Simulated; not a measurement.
# K2Au2Sb2, a composed functional: a self-consistent calculation at fixed positions

Program: an electronic-structure code (development build), plane waves with its own PAW datasets. The cell is a known structure type with other elements put in, at an estimated volume. It was generated, and needn't be a real material.

## Input

Lengths are in Å, energies in eV and positions fractional. Keys for the starting density, mixing and convergence are left out.

```yaml
crystal:
  lattice:
    - [5.910557, 0.0, 0.0]
    - [0.0, 5.069319, 0.0]
    - [0.0, 0.0, 6.825071]
  atoms:
    - { symbol: K, position: [0.25, 0.5, 0.7107] }
    - { symbol: K, position: [0.75, 0.5, 0.2893] }
    - { symbol: Au, position: [0.0, 0.0, 0.0] }
    - { symbol: Au, position: [0.5, 0.0, 0.0] }
    - { symbol: Sb, position: [0.25, 0.0, 0.2907] }
    - { symbol: Sb, position: [0.75, 0.0, 0.7093] }
kpoints:
  mp_grid: { grid: [3, 4, 3], shift: [0.5, 0.5, 0.5] }
magnetization:
  spin_polarized: false
scf:
  occupations: { method: fermi_dirac }
  lower_state_search: "off"
hamiltonian:
  pseudopotentials: { kind: paw }
  xc: { exchange: { rpbe: 0.66, pbe: 0.34 }, correlation: lyp }
basis:
  ecutwfc: 420
```

## Result

- Free energy: -42346.3981 eV per cell, -7057.7330 eV per atom (its zero depends on the PAW datasets)
- Energy extrapolated to zero smearing: -42346.3133 eV per cell
- Valence electrons: 86
- k-points at the start of the run: 8
- Spin: not polarised

Electrons near each atom are the smooth valence density's integral over a sphere (radii in Å: K 1.40, Au 1.40, Sb 1.40). The spheres may overlap, only waves up to 11 Å⁻¹ are summed, and the values aren't ionic charges.

| Atom | Electrons |
|---|---|
| K 1 | 7.82 |
| K 2 | 7.82 |
| Au 3 | 18.04 |
| Au 4 | 18.04 |
| Sb 5 | 13.30 |
| Sb 6 | 13.30 |

Long-wave Fourier components of the smooth valence density, as its integral over the cell times exp(-iG·r), in electrons:

| h k l | d, Å | Re | Im |
|---|---|---|---|
| 0 0 1 | 6.825 | 23.9 | 0.00 |
| 0 1 0 | 5.069 | 42.2 | 0.00 |
| 1 0 1 | 4.468 | -9.51 | 0.00 |
| 1 0 -1 | 4.468 | 9.51 | 0.00 |
| 0 1 1 | 4.070 | 26.3 | 0.00 |
| 0 1 -1 | 4.070 | 26.3 | 0.00 |
| 0 0 2 | 3.413 | -1.03 | 0.00 |
| 1 1 1 | 3.352 | -29.3 | 0.00 |
| 1 1 -1 | 3.352 | 29.3 | 0.00 |
| 1 -1 1 | 3.352 | -29.3 | 0.00 |
| 1 -1 -1 | 3.352 | 29.3 | 0.00 |
| 1 0 2 | 2.955 | 3.93 | 0.00 |
| 1 0 -2 | 2.955 | -3.93 | 0.00 |
| 2 0 0 | 2.955 | -4.34 | 0.00 |

This state isn't known to be the ground state.
